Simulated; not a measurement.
# Sb2Be2Na2InTe, PBEsol: a self-consistent calculation at fixed positions

Program: an electronic-structure code (development build), plane waves with its own PAW datasets. The cell is a stack of two films. It was generated, and needn't be a real material.

## Input

Lengths are in Å, energies in eV and positions fractional. Keys for the starting density, mixing and convergence are left out.

```yaml
crystal:
  lattice:
    - [4.241653, -0.000846, 0.002963]
    - [-2.121559, 3.686313, -0.005547]
    - [0.009152, -0.014496, 13.093688]
  atoms:
    - { symbol: Sb, position: [0.584781, 0.100149, 0.25827] }
    - { symbol: Sb, position: [0.924159, 0.785516, 0.58315] }
    - { symbol: Be, position: [0.604419, 0.152699, 0.580453] }
    - { symbol: Be, position: [0.930061, 0.789677, 0.259986] }
    - { symbol: Na, position: [0.192565, 0.372947, 0.067878] }
    - { symbol: Na, position: [0.312273, 0.467913, 0.432262] }
    - { symbol: In, position: [0.577613, 0.238574, 0.898887] }
    - { symbol: Te, position: [0.220787, 0.609207, 0.761919] }
kpoints:
  mp_grid: { grid: [5, 5, 2], shift: [0.0, 0.0, 0.0] }
magnetization:
  spin_polarized: false
scf:
  occupations: { method: cold, width: 0.0362 }
  lower_state_search: "off"
hamiltonian:
  pseudopotentials: { kind: paw }
  xc: pbesol
basis:
  ecutwfc: 420
```

## Result

- Free energy: -28375.4971 eV per cell, -3546.9371 eV per atom (its zero depends on the PAW datasets)
- Energy extrapolated to zero smearing: -28375.4969 eV per cell
- Valence electrons: 81
- k-points at the start of the run: 26
- Spin: not polarised

Electrons near each atom are the smooth valence density's integral over a sphere (radii in Å: Sb 1.40, Be 1.31, Na 1.40, In 1.40, Te 1.40). The spheres may overlap, only waves up to 11 Å⁻¹ are summed, and the values aren't ionic charges.

| Atom | Electrons |
|---|---|
| Sb 1 | 13.26 |
| Sb 2 | 13.27 |
| Be 3 | 1.73 |
| Be 4 | 1.72 |
| Na 5 | 8.21 |
| Na 6 | 8.29 |
| In 7 | 11.40 |
| Te 8 | 14.07 |

Long-wave Fourier components of the smooth valence density, as its integral over the cell times exp(-iG·r), in electrons:

| h k l | d, Å | Re | Im |
|---|---|---|---|
| 0 0 1 | 13.094 | -3.83 | 7.40 |
| 0 0 2 | 6.547 | -7.00 | 1.86 |
| 0 0 3 | 4.365 | -4.09 | 7.86 |
| 0 1 0 | 3.686 | -8.48 | -4.33 |
| 1 -1 0 | 3.677 | -9.96 | 2.17 |
| 1 0 0 | 3.676 | -5.71 | -9.04 |
| 0 1 -1 | 3.550 | 13.1 | -7.44 |
| 0 1 1 | 3.546 | -15.2 | -27.5 |
| 1 -1 1 | 3.542 | -4.80 | 0.90 |
| 1 0 1 | 3.539 | -2.51 | 7.44 |
| 1 0 -1 | 3.539 | -13.7 | -12.0 |
| 1 -1 -1 | 3.538 | -14.5 | 3.27 |
| 0 0 4 | 3.273 | 6.25 | -9.40 |
| 0 1 -2 | 3.215 | -18.2 | -0.17 |

This state isn't known to be the ground state.
